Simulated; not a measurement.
# KTiB2O6, RPBE: a self-consistent calculation at fixed positions

Program: an electronic-structure code (development build), plane waves with its own PAW datasets. The cell is a known structure type with other elements put in, at an estimated volume. It was generated, and needn't be a real material.

## Input

Lengths are in Å, energies in eV and positions fractional. Keys for the starting density, mixing and convergence are left out.

```yaml
crystal:
  lattice:
    - [2.50595157, 4.34043394, 0.0]
    - [-2.50595157, 4.34043394, 0.0]
    - [-2.50595157, 1.44680798, 5.45211728]
  atoms:
    - { symbol: K, position: [0.0, 0.0, 0.0] }
    - { symbol: Ti, position: [0.5, 0.0, 0.5] }
    - { symbol: B, position: [0.7658, 0.4684, 0.2974] }
    - { symbol: B, position: [0.2342, 0.5316, 0.7026] }
    - { symbol: O, position: [0.0767, 0.2869, 0.2905] }
    - { symbol: O, position: [0.6364, 0.7862, 0.2905] }
    - { symbol: O, position: [0.5774, 0.3459, 0.2905] }
    - { symbol: O, position: [0.9233, 0.7131, 0.7095] }
    - { symbol: O, position: [0.3636, 0.2138, 0.7095] }
    - { symbol: O, position: [0.4226, 0.6541, 0.7095] }
kpoints:
  mp_grid: { grid: [4, 5, 4], shift: [0.0, 0.0, 0.5] }
magnetization:
  spin_polarized: false
scf:
  occupations: { method: fermi_dirac }
hamiltonian:
  pseudopotentials: { kind: paw }
  xc: rpbe
basis:
  ecutwfc: 420
```

## Result

- Free energy: -7783.8996 eV per cell, -778.3900 eV per atom (its zero depends on the PAW datasets)
- Energy extrapolated to zero smearing: -7783.8354 eV per cell
- Valence electrons: 63
- k-points at the start of the run: 40
- Spin: not polarised

Electrons near each atom are the smooth valence density's integral over a sphere (radii in Å: K 1.40, Ti 1.40, B 1.15, O 0.95). The spheres may overlap, only waves up to 11 Å⁻¹ are summed, and the values aren't ionic charges.

| Atom | Electrons |
|---|---|
| K 1 | 7.85 |
| Ti 2 | 12.19 |
| B 3 | 5.42 |
| B 4 | 5.42 |
| O 5 | 5.87 |
| O 6 | 5.87 |
| O 7 | 5.87 |
| O 8 | 5.87 |
| O 9 | 5.87 |
| O 10 | 5.87 |

Long-wave Fourier components of the smooth valence density, as its integral over the cell times exp(-iG·r), in electrons:

| h k l | d, Å | Re | Im |
|---|---|---|---|
| 0 0 1 | 5.452 | -12.2 | 0.00 |
| 1 0 0 | 4.195 | -8.88 | 0.00 |
| 0 1 1 | 4.195 | -8.88 | 0.00 |
| 1 1 0 | 4.195 | -8.88 | 0.00 |
| 0 1 0 | 3.834 | 5.53 | 0.00 |
| 1 0 -1 | 3.834 | 5.53 | 0.00 |
| 1 1 1 | 3.834 | 5.53 | 0.00 |
| 1 0 1 | 2.976 | 22.3 | 0.00 |
| 0 1 2 | 2.976 | 22.3 | 0.00 |
| 1 1 -1 | 2.976 | 22.3 | 0.00 |
| 0 0 2 | 2.726 | -12.5 | 0.00 |
| 0 1 -1 | 2.612 | 6.64 | 0.00 |
| 1 0 -2 | 2.612 | 6.64 | 0.00 |
| 1 1 2 | 2.612 | 6.64 | 0.00 |

This state isn't known to be the ground state.
